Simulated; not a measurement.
# Cs2Se4Ag6, PBE: a self-consistent calculation at fixed positions

Program: an electronic-structure code (development build), plane waves with its own PAW datasets. The cell is a known structure type with other elements put in, at an estimated volume. It was generated, and needn't be a real material.

## Input

Lengths are in Å, energies in eV and positions fractional. Keys for the starting density, mixing and convergence are left out.

```yaml
crystal:
  lattice:
    - [0.0, 4.46488, 0.0]
    - [8.349067, -2.23244, 0.0]
    - [3.622251, 0.0, -8.533475]
  atoms:
    - { symbol: Cs, position: [0.1356, 0.2712, 0.9572] }
    - { symbol: Cs, position: [0.8644, 0.7288, 0.0428] }
    - { symbol: Se, position: [0.1924, 0.3848, 0.3167] }
    - { symbol: Se, position: [0.8076, 0.6152, 0.6833] }
    - { symbol: Ag, position: [0.5954, 0.1908, 0.3527] }
    - { symbol: Ag, position: [0.4046, 0.8092, 0.6473] }
    - { symbol: Ag, position: [0.6886, 0.3772, 0.5752] }
    - { symbol: Ag, position: [0.3114, 0.6228, 0.4248] }
    - { symbol: Ag, position: [0.0564, 0.1128, 0.6028] }
    - { symbol: Ag, position: [0.9436, 0.8872, 0.3972] }
    - { symbol: Se, position: [0.5215, 0.043, 0.7658] }
    - { symbol: Se, position: [0.4785, 0.957, 0.2342] }
kpoints:
  mp_grid: { grid: [4, 3, 2], shift: [0.5, 0.0, 0.0] }
magnetization:
  spin_polarized: false
scf:
  occupations: { method: fermi_dirac, width: 0.0226 }
  lower_state_search: "off"
hamiltonian:
  pseudopotentials: { kind: paw }
  xc: pbe
basis:
  ecutwfc: 420
```

## Result

- Free energy: -78766.3586 eV per cell, -6563.8632 eV per atom (its zero depends on the PAW datasets)
- Energy extrapolated to zero smearing: -78766.3586 eV per cell
- Valence electrons: 196
- k-points at the start of the run: 12
- Spin: not polarised

Electrons near each atom are the smooth valence density's integral over a sphere (radii in Å: Cs 1.40, Se 1.40, Ag 1.40). The spheres may overlap, only waves up to 11 Å⁻¹ are summed, and the values aren't ionic charges.

| Atom | Electrons |
|---|---|
| Cs 1 | 6.70 |
| Cs 2 | 6.70 |
| Se 3 | 15.00 |
| Se 4 | 15.00 |
| Ag 5 | 18.03 |
| Ag 6 | 18.03 |
| Ag 7 | 18.04 |
| Ag 8 | 18.04 |
| Ag 9 | 18.05 |
| Ag 10 | 18.05 |
| Se 11 | 15.06 |
| Se 12 | 15.06 |

Long-wave Fourier components of the smooth valence density, as its integral over the cell times exp(-iG·r), in electrons:

| h k l | d, Å | Re | Im |
|---|---|---|---|
| 0 0 1 | 8.534 | -76.8 | 0.00 |
| 0 1 0 | 7.685 | 18.9 | 0.00 |
| 0 1 1 | 7.303 | -3.98 | 0.00 |
| 0 1 -1 | 4.846 | 11.0 | 0.00 |
| 0 1 2 | 4.563 | -12.1 | 0.00 |
| 1 0 0 | 4.288 | -18.2 | 0.00 |
| 1 -1 0 | 4.288 | -18.2 | 0.00 |
| 0 0 2 | 4.267 | -16.8 | 0.00 |
| 0 2 1 | 4.166 | 24.6 | 0.00 |
| 1 0 1 | 4.011 | -14.0 | 0.00 |
| 1 -1 -1 | 4.011 | -14.0 | 0.00 |
| 0 2 0 | 3.843 | -0.23 | 0.00 |
| 1 0 -1 | 3.674 | 17.4 | 0.00 |
| 1 -1 1 | 3.674 | 17.4 | 0.00 |

This state isn't known to be the ground state.
